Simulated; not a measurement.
# BeN2H6, PBE0: a self-consistent calculation at fixed positions

Program: an electronic-structure code (development build), plane waves with its own PAW datasets. The system is an isolated atom, molecule or cluster in a periodic box.

## Input

Lengths are in Å, energies in eV and positions fractional. Keys for the starting density, mixing and convergence are left out.

```yaml
crystal:
  lattice:
    - [13.820427, 0.0, 0.0]
    - [0.0, 13.820427, 0.0]
    - [0.0, 0.0, 13.820427]
  atoms:
    - { symbol: Be, position: [0.5, 0.5, 0.5] }
    - { symbol: "N", position: [0.5, 0.5, 0.625149331] }
    - { symbol: H, position: [0.5, 0.568855423, 0.651718698] }
    - { symbol: H, position: [0.440369455, 0.465572289, 0.651718698] }
    - { symbol: H, position: [0.559630545, 0.465572289, 0.651718698] }
    - { symbol: "N", position: [0.5, 0.5, 0.374850669] }
    - { symbol: H, position: [0.5, 0.568855423, 0.348281302] }
    - { symbol: H, position: [0.559630545, 0.465572289, 0.348281302] }
    - { symbol: H, position: [0.440369455, 0.465572289, 0.348281302] }
kpoints:
  mp_grid: { grid: [1, 1, 1], shift: [0, 0, 0] }
magnetization:
  spin_polarized: false
scf:
  occupations: { method: fermi_dirac }
hamiltonian:
  pseudopotentials: { kind: paw }
  xc: pbe0
basis:
  ecutwfc: 420
```

## Result

- Free energy: -954.6333 eV per cell, -106.0704 eV per atom (its zero depends on the PAW datasets)
- Valence electrons: 18
- k-points at the start of the run: 1
- Spin: not polarised

Electrons near each atom are the smooth valence density's integral over a sphere (radii in Å: Be 1.31, N 1.02, H 0.66). The spheres may overlap, only waves up to 11 Å⁻¹ are summed, and the values aren't ionic charges.

| Atom | Electrons |
|---|---|
| Be 1 | 2.16 |
| N 2 | 5.55 |
| H 3 | 0.94 |
| H 4 | 0.94 |
| H 5 | 0.94 |
| N 6 | 5.55 |
| H 7 | 0.94 |
| H 8 | 0.94 |
| H 9 | 0.94 |

Long-wave Fourier components of the smooth valence density, as its integral over the cell times exp(-iG·r), in electrons:

| h k l | d, Å | Re | Im |
|---|---|---|---|
| 0 0 1 | 13.820 | -12.2 | 0.00 |
| 0 1 0 | 13.820 | -17.1 | -0.02 |
| 1 0 0 | 13.820 | -17.1 | 0.00 |
| 0 1 1 | 9.773 | 11.6 | 0.01 |
| 0 1 -1 | 9.773 | 11.6 | 0.01 |
| 1 0 1 | 9.773 | 11.6 | 0.00 |
| 1 0 -1 | 9.773 | 11.6 | 0.00 |
| 1 1 0 | 9.773 | 16.2 | -0.03 |
| 1 -1 0 | 9.773 | 16.2 | 0.03 |
| 1 1 1 | 7.979 | -11.1 | 0.02 |
| 1 1 -1 | 7.979 | -11.1 | 0.02 |
| 1 -1 1 | 7.979 | -11.1 | -0.02 |
| 1 -1 -1 | 7.979 | -11.1 | -0.02 |
| 0 0 2 | 6.910 | 0.05 | 0.00 |

This state isn't known to be the ground state.
